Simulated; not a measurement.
# Sb2Te2Br2, a composed functional: a self-consistent calculation at fixed positions

Program: an electronic-structure code (development build), plane waves with its own PAW datasets. The cell is a known structure type with other elements put in, then strained and with its atoms displaced. It was generated, and needn't be a real material.

## Input

Lengths are in Å, energies in eV and positions fractional. Keys for the starting density, mixing and convergence are left out.

```yaml
crystal:
  lattice:
    - [7.332423, -0.00117, -0.000418]
    - [0.395141, 5.789158, 3.812707]
    - [-1.141245, -0.984081, 3.810505]
  atoms:
    - { symbol: Sb, position: [0.737065, 0.512032, 0.636821] }
    - { symbol: Sb, position: [0.248967, 0.485242, 0.350565] }
    - { symbol: Te, position: [0.088785, 0.287548, 0.91186] }
    - { symbol: Te, position: [0.927458, 0.71335, 0.120413] }
    - { symbol: Br, position: [0.635398, 0.196392, 0.174144] }
    - { symbol: Br, position: [0.363374, 0.802862, 0.736855] }
kpoints:
  mp_grid: { grid: [3, 3, 5], shift: [0.0, 0.0, 0.0] }
magnetization:
  spin_polarized: false
scf:
  occupations: { method: gaussian, width: 0.0198 }
  lower_state_search: "off"
hamiltonian:
  pseudopotentials: { kind: paw }
  xc: { exchange: r2scan, correlation: pbesol }
basis:
  ecutwfc: 500
```

## Result

- Free energy: -32624.6458 eV per cell, -5437.4410 eV per atom (its zero depends on the PAW datasets)
- Energy extrapolated to zero smearing: -32624.6458 eV per cell
- Valence electrons: 76
- k-points at the start of the run: 23
- Spin: not polarised

Electrons near each atom are the smooth valence density's integral over a sphere (radii in Å: Sb 1.40, Te 1.40, Br 1.40). The spheres may overlap, only waves up to 11 Å⁻¹ are summed, and the values aren't ionic charges.

| Atom | Electrons |
|---|---|
| Sb 1 | 12.95 |
| Sb 2 | 13.13 |
| Te 3 | 14.26 |
| Te 4 | 14.26 |
| Br 5 | 6.06 |
| Br 6 | 6.06 |

Long-wave Fourier components of the smooth valence density, as its integral over the cell times exp(-iG·r), in electrons:

| h k l | d, Å | Re | Im |
|---|---|---|---|
| 1 0 0 | 6.961 | 15.9 | -1.36 |
| 0 1 0 | 6.559 | -28.4 | -0.17 |
| 1 1 0 | 5.181 | -13.3 | 0.93 |
| 1 -1 0 | 4.450 | 0.55 | -0.22 |
| 0 1 1 | 3.811 | 13.9 | -2.32 |
| 1 0 -1 | 3.810 | 18.8 | 2.46 |
| 0 0 1 | 3.724 | 6.14 | -1.84 |
| 1 -1 -1 | 3.720 | 1.55 | 0.61 |
| 2 0 0 | 3.481 | -9.29 | -2.79 |
| 2 1 0 | 3.287 | -7.06 | 3.74 |
| 0 2 0 | 3.279 | -4.48 | 0.40 |
| 1 2 0 | 3.156 | -2.19 | 0.77 |
| 1 1 1 | 3.061 | 18.2 | 3.13 |
| 2 0 -1 | 3.058 | 13.6 | -1.07 |

This state isn't known to be the ground state.
